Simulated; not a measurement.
# O4Au2In2Hg, r2SCAN: a self-consistent calculation at fixed positions

Program: an electronic-structure code (development build), plane waves with its own PAW datasets. The cell is a crystal's, with a point defect. It was generated, and needn't be a real material.

## Input

Lengths are in Å, energies in eV and positions fractional. Keys for the starting density, mixing and convergence are left out.

```yaml
crystal:
  lattice:
    - [1.942842, 3.134233, 0.02078]
    - [-1.889419, 3.103389, -0.010922]
    - [0.119063, 0.021377, 13.302517]
  atoms:
    - { symbol: O, position: [0.279974, 0.298064, 0.099878] }
    - { symbol: O, position: [0.699232, 0.662615, 0.556151] }
    - { symbol: O, position: [0.400973, 0.38, 0.425351] }
    - { symbol: O, position: [0.688256, 0.623669, 0.924782] }
    - { symbol: Au, position: [0.357483, 0.330254, 0.237915] }
    - { symbol: Au, position: [0.646105, 0.649627, 0.738227] }
    - { symbol: In, position: [0.078523, 0.021236, 0.997556] }
    - { symbol: In, position: [0.10619, 0.96144, 0.508256] }
    - { symbol: Hg, position: [0.739137, 0.501002, 0.354989] }
kpoints:
  mp_grid: { grid: [6, 6, 2], shift: [0.5, 0.0, 0.5] }
magnetization:
  spin_polarized: false
scf:
  occupations: { method: fermi_dirac }
  lower_state_search: "off"
hamiltonian:
  pseudopotentials: { kind: paw }
  xc: r2scan
basis:
  ecutwfc: 500
```

## Result

- Free energy: -53642.7361 eV per cell, -5960.3040 eV per atom (its zero depends on the PAW datasets)
- Energy extrapolated to zero smearing: -53642.6915 eV per cell
- Valence electrons: 108
- k-points at the start of the run: 36
- Spin: not polarised

Electrons near each atom are the smooth valence density's integral over a sphere (radii in Å: O 0.95, Au 1.40, In 1.40, Hg 1.40). The spheres may overlap, only waves up to 11 Å⁻¹ are summed, and the values aren't ionic charges.

| Atom | Electrons |
|---|---|
| O 1 | 5.72 |
| O 2 | 5.62 |
| O 3 | 5.89 |
| O 4 | 5.50 |
| Au 5 | 18.28 |
| Au 6 | 17.52 |
| In 7 | 11.30 |
| In 8 | 11.46 |
| Hg 9 | 19.49 |

Long-wave Fourier components of the smooth valence density, as its integral over the cell times exp(-iG·r), in electrons:

| h k l | d, Å | Re | Im |
|---|---|---|---|
| 0 0 1 | 13.301 | -12.6 | -15.9 |
| 0 0 2 | 6.651 | -3.00 | 11.5 |
| 0 0 3 | 4.434 | 10.3 | -4.75 |
| 0 0 4 | 3.325 | 22.9 | 1.30 |
| 1 0 0 | 3.289 | -11.0 | 6.30 |
| 0 1 0 | 3.241 | -21.7 | -0.25 |
| 1 0 1 | 3.205 | -12.4 | -7.76 |
| 1 0 -1 | 3.181 | 19.8 | -12.0 |
| 0 1 -1 | 3.158 | 36.7 | -15.5 |
| 0 1 1 | 3.139 | -17.8 | 3.42 |
| 1 1 0 | 3.119 | -1.91 | -22.1 |
| 1 1 1 | 3.038 | 14.7 | 6.51 |
| 1 1 -1 | 3.034 | -22.8 | 4.15 |
| 1 0 2 | 2.967 | 7.30 | -10.2 |

This state isn't known to be the ground state.
